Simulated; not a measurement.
# Fe2P2, r2SCAN +U: a self-consistent calculation at fixed positions

Program: an electronic-structure code (development build), plane waves with its own PAW datasets. The cell is a known structure type with other elements put in, at an estimated volume. It was generated, and needn't be a real material.

## Input

Lengths are in Å, energies in eV and positions fractional. Keys for the starting density, mixing and convergence are left out.

```yaml
crystal:
  lattice:
    - [5.09467201, 2.547336, 2.547336]
    - [2.547336, 5.09467201, 2.547336]
    - [2.547336, 2.547336, 5.09467201]
  atoms:
    - { symbol: Fe, position: [0.0, 0.0, 0.0], spin: 5.0 }
    - { symbol: Fe, position: [0.5, 0.5, 0.5], spin: 5.0 }
    - { symbol: P, position: [0.25, 0.25, 0.25] }
    - { symbol: P, position: [0.75, 0.75, 0.75] }
kpoints:
  mp_grid: { grid: [6, 6, 6], shift: [0.5, 0.5, 0.5] }
magnetization:
  spin_polarized: true
scf:
  occupations: { method: fermi_dirac }
hamiltonian:
  pseudopotentials: { kind: paw }
  xc: r2scan
  hubbard:
    projectors: all-electron-ortho-atomic
    sites: [{ species: Fe, l: d, u_eff: 6.73 }]
basis:
  ecutwfc: 500
```

## Result

- Free energy: -10485.2567 eV per cell, -2621.3142 eV per atom (its zero depends on the PAW datasets)
- Energy extrapolated to zero smearing: -10485.2353 eV per cell
- Valence electrons: 42
- k-points at the start of the run: 108 (the crystal's symmetry wasn't imposed)
- Spin: collinear
- Total spin moment of the cell: about 6.2 μB

Electrons near each atom are the smooth valence density's integral over a sphere (radii in Å: Fe 1.40, P 1.39). The spheres may overlap, only waves up to 11 Å⁻¹ are summed, and the values aren't ionic charges. The spin moments are the program's own, from other spheres that don't overlap.

| Atom | Electrons | Spin moment, μB |
|---|---|---|
| Fe 1 | 15.19 | 3.53 |
| Fe 2 | 15.19 | 3.53 |
| P 3 | 4.59 | -0.39 |
| P 4 | 4.59 | -0.39 |

Long-wave Fourier components of the smooth valence density, as its integral over the cell times exp(-iG·r), in electrons:

| h k l | d, Å | Re | Im |
|---|---|---|---|
| 0 0 1 | 3.072 | 0.07 | 0.00 |
| 0 1 0 | 3.072 | -0.06 | 0.00 |
| 0 1 1 | 2.941 | 18.9 | 0.00 |
| 1 0 1 | 2.941 | 18.9 | 0.00 |
| 1 1 0 | 2.941 | 18.9 | 0.00 |
| 2 2 2 | 2.941 | 18.9 | 0.00 |
| 1 1 2 | 2.547 | 22.7 | 0.00 |
| 1 2 1 | 2.547 | 22.7 | 0.00 |
| 2 1 1 | 2.547 | 22.5 | 0.00 |
| 2 1 2 | 2.338 | 0.03 | 0.00 |
| 2 2 1 | 2.338 | -0.04 | 0.00 |
| 2 3 2 | 1.961 | -0.25 | 0.00 |
| 2 2 3 | 1.961 | 0.24 | 0.00 |
| 0 1 -1 | 1.801 | 15.2 | 0.00 |

This state isn't known to be the ground state.
